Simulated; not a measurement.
# Se4Mo2, a composed functional: a self-consistent calculation at fixed positions

Program: an electronic-structure code (development build), plane waves with its own PAW datasets. The cell is strained, with displaced atoms. It was generated, and needn't be a real material.

## Input

Lengths are in Å, energies in eV and positions fractional. Keys for the starting density, mixing and convergence are left out.

```yaml
crystal:
  lattice:
    - [1.603538, 2.779951, 0.020558]
    - [-1.645485, 2.80417, -0.005836]
    - [0.103551, 0.033347, 12.509042]
  atoms:
    - { symbol: Se, position: [0.347585, 0.300369, 0.624259], spin: 0.0 }
    - { symbol: Se, position: [0.685369, 0.7888, 0.133479], spin: 0.0 }
    - { symbol: Se, position: [0.349014, 0.333665, 0.884096], spin: 0.0 }
    - { symbol: Se, position: [0.686132, 0.646861, 0.390992], spin: 0.0 }
    - { symbol: Mo, position: [0.336426, 0.458652, 0.242749], spin: 2.0 }
    - { symbol: Mo, position: [0.642991, 0.677225, 0.737696], spin: 2.0 }
kpoints:
  mp_grid: { grid: [4, 4, 1], shift: [0, 0, 0] }
magnetization:
  spin_polarized: true
scf:
  occupations: { method: fermi_dirac }
hamiltonian:
  pseudopotentials: { kind: paw }
  xc: { exchange: pbesol, correlation: pbesol, exx: { coeff: 0.344 } }
basis:
  ecutwfc: 420
```

## Result

The hybrid ran on the mesh above. Its free energy and density were then corrected to a 6×6×2 mesh, by adding the change that a PBEsol run showed between the two meshes.

- Free energy: -31621.9497 eV per cell, -5270.3250 eV per atom (its zero depends on the PAW datasets)
- Valence electrons: 92
- k-points at the start of the run: 10
- Spin: collinear, with every site's spin moment under 0.01 μB

Electrons near each atom are the smooth valence density's integral over a sphere (radii in Å: Se 1.40, Mo 1.40). The spheres may overlap, only waves up to 11 Å⁻¹ are summed, and the values aren't ionic charges.

| Atom | Electrons |
|---|---|
| Se 1 | 15.59 |
| Se 2 | 15.69 |
| Se 3 | 15.04 |
| Se 4 | 15.06 |
| Mo 5 | 13.12 |
| Mo 6 | 13.03 |

Long-wave Fourier components of the smooth valence density, as its integral over the cell times exp(-iG·r), in electrons:

| h k l | d, Å | Re | Im |
|---|---|---|---|
| 0 0 1 | 12.508 | -1.51 | -0.13 |
| 0 0 2 | 6.254 | -20.6 | -3.25 |
| 0 0 3 | 4.169 | -1.95 | 0.99 |
| 0 0 4 | 3.127 | -27.6 | 12.9 |
| 0 1 0 | 2.826 | -22.5 | 4.14 |
| 1 1 0 | 2.792 | -27.0 | 7.52 |
| 1 0 0 | 2.790 | -28.3 | 1.64 |
| 0 1 -1 | 2.764 | -12.6 | 0.03 |
| 0 1 1 | 2.750 | 22.1 | 0.20 |
| 1 0 1 | 2.733 | 13.3 | -5.19 |
| 1 1 1 | 2.728 | -7.15 | 6.40 |
| 1 1 -1 | 2.722 | 4.64 | 8.87 |
| 1 0 -1 | 2.713 | -12.7 | 1.38 |
| 0 1 -2 | 2.587 | 5.33 | 4.34 |

This state isn't known to be the ground state.
